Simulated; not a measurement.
# PdI2Cs2Br4, r2SCAN: a self-consistent calculation at fixed positions

Program: an electronic-structure code (development build), plane waves with its own PAW datasets. The cell is strained, with displaced atoms. It was generated, and needn't be a real material.

## Input

Lengths are in Å, energies in eV and positions fractional. Keys for the starting density, mixing and convergence are left out.

```yaml
crystal:
  lattice:
    - [-4.153795, 4.289554, 4.583693]
    - [4.151385, -4.228655, 4.524535]
    - [4.268877, 4.343737, -4.526787]
  atoms:
    - { symbol: Pd, position: [0.994934, 0.998851, 0.004346] }
    - { symbol: I, position: [0.392503, 0.351128, 0.053678] }
    - { symbol: I, position: [0.642496, 0.669795, 0.983139] }
    - { symbol: Cs, position: [0.742689, 0.242423, 0.477853] }
    - { symbol: Cs, position: [0.266615, 0.730563, 0.513833] }
    - { symbol: Br, position: [0.239747, 0.232282, 0.425745] }
    - { symbol: Br, position: [0.221504, 0.803044, 0.046132] }
    - { symbol: Br, position: [0.805827, 0.745126, 0.5912] }
    - { symbol: Br, position: [0.78295, 0.164818, 0.966481] }
kpoints:
  mp_grid: { grid: [3, 3, 3], shift: [0.5, 0.0, 0.0] }
magnetization:
  spin_polarized: false
scf:
  occupations: { method: fermi_dirac }
  lower_state_search: "off"
hamiltonian:
  pseudopotentials: { kind: paw }
  xc: r2scan
basis:
  ecutwfc: 500
```

## Result

- Free energy: -44594.3890 eV per cell, -4954.9321 eV per atom (its zero depends on the PAW datasets)
- Energy extrapolated to zero smearing: -44594.3860 eV per cell
- Valence electrons: 98
- k-points at the start of the run: 14
- Spin: not polarised

Electrons near each atom are the smooth valence density's integral over a sphere (radii in Å: Pd 1.40, I 1.40, Cs 1.40, Br 1.40). The spheres may overlap, only waves up to 11 Å⁻¹ are summed, and the values aren't ionic charges.

| Atom | Electrons |
|---|---|
| Pd 1 | 17.29 |
| I 2 | 14.99 |
| I 3 | 14.98 |
| Cs 4 | 6.68 |
| Cs 5 | 6.68 |
| Br 6 | 6.06 |
| Br 7 | 6.09 |
| Br 8 | 6.08 |
| Br 9 | 6.23 |

Long-wave Fourier components of the smooth valence density, as the integral over the cell of the density times exp(-iG·r), in electrons:

| h k l | d, Å | Re | Im |
|---|---|---|---|
| 1 0 0 | 6.306 | -1.21 | 2.42 |
| 0 1 -1 | 6.223 | 15.3 | 1.16 |
| 1 0 -1 | 6.184 | 8.13 | 0.66 |
| 0 1 0 | 6.179 | 4.88 | 1.67 |
| 0 0 1 | 6.109 | 32.5 | -4.00 |
| 1 -1 0 | 5.946 | 33.3 | -0.73 |
| 1 1 -1 | 4.554 | 11.4 | 2.38 |
| 1 -1 1 | 4.315 | 31.6 | -1.41 |
| 1 -1 -1 | 4.209 | 34.9 | 2.94 |
| 1 1 0 | 3.667 | 16.5 | 3.07 |
| 1 1 -2 | 3.636 | 8.70 | 1.50 |
| 2 0 -1 | 3.632 | 17.4 | -0.76 |
| 0 2 -1 | 3.599 | 7.45 | 1.75 |
| 1 0 1 | 3.587 | -9.77 | 5.45 |

This state isn't known to be the ground state.
